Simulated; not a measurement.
# Nb2CaSb2, a composed functional: a self-consistent calculation at fixed positions

Program: an electronic-structure code (development build), plane waves with its own PAW datasets. The cell is a known structure type with other elements put in, then strained and with its atoms displaced. It was generated, and needn't be a real material.

## Input

Lengths are in Å, energies in eV and positions fractional. Keys for the starting density, mixing and convergence are left out.

```yaml
crystal:
  lattice:
    - [4.496235, 0.001201, 0.010675]
    - [-2.247078, 3.984729, 0.003701]
    - [0.017942, 0.017541, 7.626236]
  atoms:
    - { symbol: Nb, position: [0.316308, 0.665348, 0.628756], spin: 1.0 }
    - { symbol: Nb, position: [0.658173, 0.342826, 0.376095], spin: 1.0 }
    - { symbol: Ca, position: [0.024886, 0.023113, 0.988157], spin: 0.0 }
    - { symbol: Sb, position: [0.323018, 0.669213, 0.254046], spin: 0.0 }
    - { symbol: Sb, position: [0.662597, 0.31658, 0.750492], spin: 0.0 }
kpoints:
  mp_grid: { grid: [3, 3, 1], shift: [0, 0, 0] }
magnetization:
  spin_polarized: true
scf:
  occupations: { method: fermi_dirac }
hamiltonian:
  pseudopotentials: { kind: paw }
  xc: { exchange: pbe, correlation: pbe, exx: { coeff: 0.209 } }
basis:
  ecutwfc: 420
```

## Result

The hybrid ran on the mesh above. Its free energy and density were then corrected to a 5×5×3 mesh, by adding the change that a PBE run showed between the two meshes.

- Free energy: -23900.6561 eV per cell, -4780.1312 eV per atom (its zero depends on the PAW datasets)
- Valence electrons: 66
- k-points at the start of the run: 5
- Spin: collinear
- Total spin moment of the cell: about 0.3 μB

Electrons near each atom are the smooth valence density's integral over a sphere (radii in Å: Nb 1.40, Ca 1.40, Sb 1.40). The spheres may overlap, only waves up to 11 Å⁻¹ are summed, and the values aren't ionic charges. The spin moments are the program's own, from other spheres that don't overlap.

| Atom | Electrons | Spin moment, μB |
|---|---|---|
| Nb 1 | 11.16 | -0.19 |
| Nb 2 | 11.15 | 0.33 |
| Ca 3 | 8.38 | 0.00 |
| Sb 4 | 13.35 | -0.02 |
| Sb 5 | 13.38 | 0.01 |

Long-wave Fourier components of the smooth valence density, as its integral over the cell times exp(-iG·r), in electrons:

| h k l | d, Å | Re | Im |
|---|---|---|---|
| 0 0 1 | 7.626 | -7.76 | 0.92 |
| 0 1 0 | 3.985 | -12.2 | -1.18 |
| 1 0 0 | 3.917 | -11.9 | -2.21 |
| 1 -1 0 | 3.915 | -13.9 | -0.97 |
| 0 0 2 | 3.813 | -14.8 | 1.62 |
| 0 1 1 | 3.539 | 20.7 | 0.24 |
| 0 1 -1 | 3.526 | 3.61 | -2.59 |
| 1 0 1 | 3.493 | 3.80 | -0.10 |
| 1 -1 1 | 3.486 | 18.5 | -0.22 |
| 1 -1 -1 | 3.480 | 4.84 | 1.06 |
| 1 0 -1 | 3.475 | 19.0 | -0.83 |
| 0 1 2 | 2.761 | 22.6 | -0.45 |
| 0 1 -2 | 2.749 | 2.53 | -0.97 |
| 1 0 2 | 2.741 | 3.00 | -0.42 |

This state isn't known to be the ground state.
